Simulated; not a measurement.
# Zr4Te4, a composed functional: a self-consistent calculation at fixed positions

Program: an electronic-structure code (development build), plane waves with its own PAW datasets. The cell is disordered. It was generated, and needn't be a real material.

## Input

Lengths are in Å, energies in eV and positions fractional. Keys for the starting density, mixing and convergence are left out.

```yaml
crystal:
  lattice:
    - [4.847247, -0.786433, -0.318931]
    - [-1.052392, 6.179278, 0.352854]
    - [-0.16071, 0.304371, 6.430322]
  atoms:
    - { symbol: Zr, position: [0.917787, 0.382144, 0.031318] }
    - { symbol: Zr, position: [0.308688, 0.192491, 0.824242] }
    - { symbol: Zr, position: [0.802997, 0.715518, 0.524848] }
    - { symbol: Zr, position: [0.314841, 0.922161, 0.250395] }
    - { symbol: Te, position: [0.702471, 0.240626, 0.512989] }
    - { symbol: Te, position: [0.521402, 0.598083, 0.096599] }
    - { symbol: Te, position: [0.713199, 0.957178, 0.846967] }
    - { symbol: Te, position: [0.24192, 0.410914, 0.425747] }
kpoints:
  mp_grid: { grid: [4, 3, 3], shift: [0.5, 0.0, 0.0] }
magnetization:
  spin_polarized: false
scf:
  occupations: { method: fermi_dirac }
  lower_state_search: "off"
hamiltonian:
  pseudopotentials: { kind: paw }
  xc: { exchange: r2scan, correlation: pbesol }
basis:
  ecutwfc: 500
```

## Result

- Free energy: -44820.3953 eV per cell, -5602.5494 eV per atom (its zero depends on the PAW datasets)
- Energy extrapolated to zero smearing: -44820.3024 eV per cell
- Valence electrons: 112
- k-points at the start of the run: 18
- Spin: not polarised

Electrons near each atom are the smooth valence density's integral over a sphere (radii in Å: Zr 1.40, Te 1.40). The spheres may overlap, only waves up to 11 Å⁻¹ are summed, and the values aren't ionic charges.

| Atom | Electrons |
|---|---|
| Zr 1 | 10.16 |
| Zr 2 | 10.28 |
| Zr 3 | 10.08 |
| Zr 4 | 10.04 |
| Te 5 | 14.54 |
| Te 6 | 14.56 |
| Te 7 | 14.52 |
| Te 8 | 14.56 |

Long-wave Fourier components of the smooth valence density, as the integral over the cell of the density times exp(-iG·r), in electrons:

| h k l | d, Å | Re | Im |
|---|---|---|---|
| 0 0 1 | 6.389 | -2.45 | -3.09 |
| 0 1 0 | 5.916 | -5.92 | -10.9 |
| 1 0 0 | 4.642 | -14.5 | 9.58 |
| 0 1 1 | 4.525 | 12.3 | 24.5 |
| 1 -1 0 | 4.396 | 4.02 | 12.1 |
| 0 1 -1 | 4.177 | -3.79 | -7.65 |
| 1 0 -1 | 3.879 | 10.0 | -3.09 |
| 1 -1 -1 | 3.847 | 4.23 | 3.20 |
| 1 0 1 | 3.643 | -19.3 | 3.57 |
| 1 -1 1 | 3.431 | 2.62 | 11.3 |
| 0 0 2 | 3.194 | 17.6 | 7.21 |
| 1 1 0 | 3.191 | -7.97 | 1.90 |
| 1 -2 0 | 2.959 | -9.11 | -20.4 |
| 0 2 0 | 2.958 | -0.07 | 7.59 |

This state isn't known to be the ground state.
